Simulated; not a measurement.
# Zn4Si4Eu4, a composed functional: a self-consistent calculation at fixed positions

Program: an electronic-structure code (development build), plane waves with its own PAW datasets. The cell is a slab in vacuum. It was generated, and needn't be a real material.

## Input

Lengths are in Å, energies in eV and positions fractional. Keys for the starting density, mixing and convergence are left out.

```yaml
crystal:
  lattice:
    - [4.229797, 0.0, 0.0]
    - [1.9737, 3.510822, 0.0]
    - [0.0, 0.0, 26.076249]
  atoms:
    - { symbol: Zn, position: [0.228255, 0.526926, 0.204609] }
    - { symbol: Zn, position: [0.109904, 0.744496, 0.534665] }
    - { symbol: Zn, position: [0.632886, 0.697823, 0.037176] }
    - { symbol: Zn, position: [0.488996, 0.929184, 0.363941] }
    - { symbol: Si, position: [0.291821, 0.375013, 0.03617] }
    - { symbol: Si, position: [0.188293, 0.622146, 0.374037] }
    - { symbol: Si, position: [0.606694, 0.807616, 0.204931] }
    - { symbol: Si, position: [0.428192, 0.091617, 0.536588] }
    - { symbol: Eu, position: [0.916297, 0.095782, 0.119827] }
    - { symbol: Eu, position: [0.793108, 0.349862, 0.451179] }
    - { symbol: Eu, position: [0.871851, 0.204464, 0.286583] }
    - { symbol: Eu, position: [0.756815, 0.429035, 0.617092] }
kpoints:
  mp_grid: { grid: [5, 5, 1], shift: [0.5, 0.5, 0.0] }
magnetization:
  spin_polarized: false
scf:
  occupations: { method: fermi_dirac }
  lower_state_search: "off"
hamiltonian:
  pseudopotentials: { kind: paw }
  xc: { exchange: { b88: 0.33, rpbe: 0.67 }, correlation: lda }
basis:
  ecutwfc: 420
```

## Result

- Free energy: -51448.5000 eV per cell, -4287.3750 eV per atom (its zero depends on the PAW datasets)
- Energy extrapolated to zero smearing: -51447.6923 eV per cell
- Valence electrons: 132
- k-points at the start of the run: 13
- Spin: not polarised

Electrons near each atom are the smooth valence density's integral over a sphere (radii in Å: Zn 1.40, Si 1.40, Eu 1.40). The spheres may overlap, only waves up to 11 Å⁻¹ are summed, and the values aren't ionic charges.

| Atom | Electrons |
|---|---|
| Zn 1 | 11.60 |
| Zn 2 | 11.62 |
| Zn 3 | 11.46 |
| Zn 4 | 11.64 |
| Si 5 | 3.30 |
| Si 6 | 3.57 |
| Si 7 | 3.50 |
| Si 8 | 3.49 |
| Eu 9 | 14.74 |
| Eu 10 | 14.76 |
| Eu 11 | 14.79 |
| Eu 12 | 14.75 |

Long-wave Fourier components of the smooth valence density, as the integral over the cell of the density times exp(-iG·r), in electrons:

| h k l | d, Å | Re | Im |
|---|---|---|---|
| 0 0 1 | 26.076 | -26.2 | -48.9 |
| 0 0 2 | 13.038 | 14.6 | -22.4 |
| 0 0 3 | 8.692 | 0.28 | 0.96 |
| 0 0 4 | 6.519 | -5.43 | -15.2 |
| 0 0 5 | 5.215 | 6.50 | -8.80 |
| 0 0 6 | 4.346 | -1.10 | 1.17 |
| 0 0 7 | 3.725 | -2.83 | -11.4 |
| 1 0 0 | 3.687 | 11.2 | 23.9 |
| 1 0 1 | 3.651 | -3.51 | -10.7 |
| 1 0 -1 | 3.651 | -5.02 | -0.03 |
| 1 1 0 | 3.558 | 22.1 | -18.2 |
| 1 0 2 | 3.548 | 0.99 | -4.13 |
| 1 0 -2 | 3.548 | -7.43 | 21.1 |
| 1 1 1 | 3.526 | -7.24 | -0.70 |

This state isn't known to be the ground state. Spin polarisation was switched off, and a magnetic state may lie much lower.
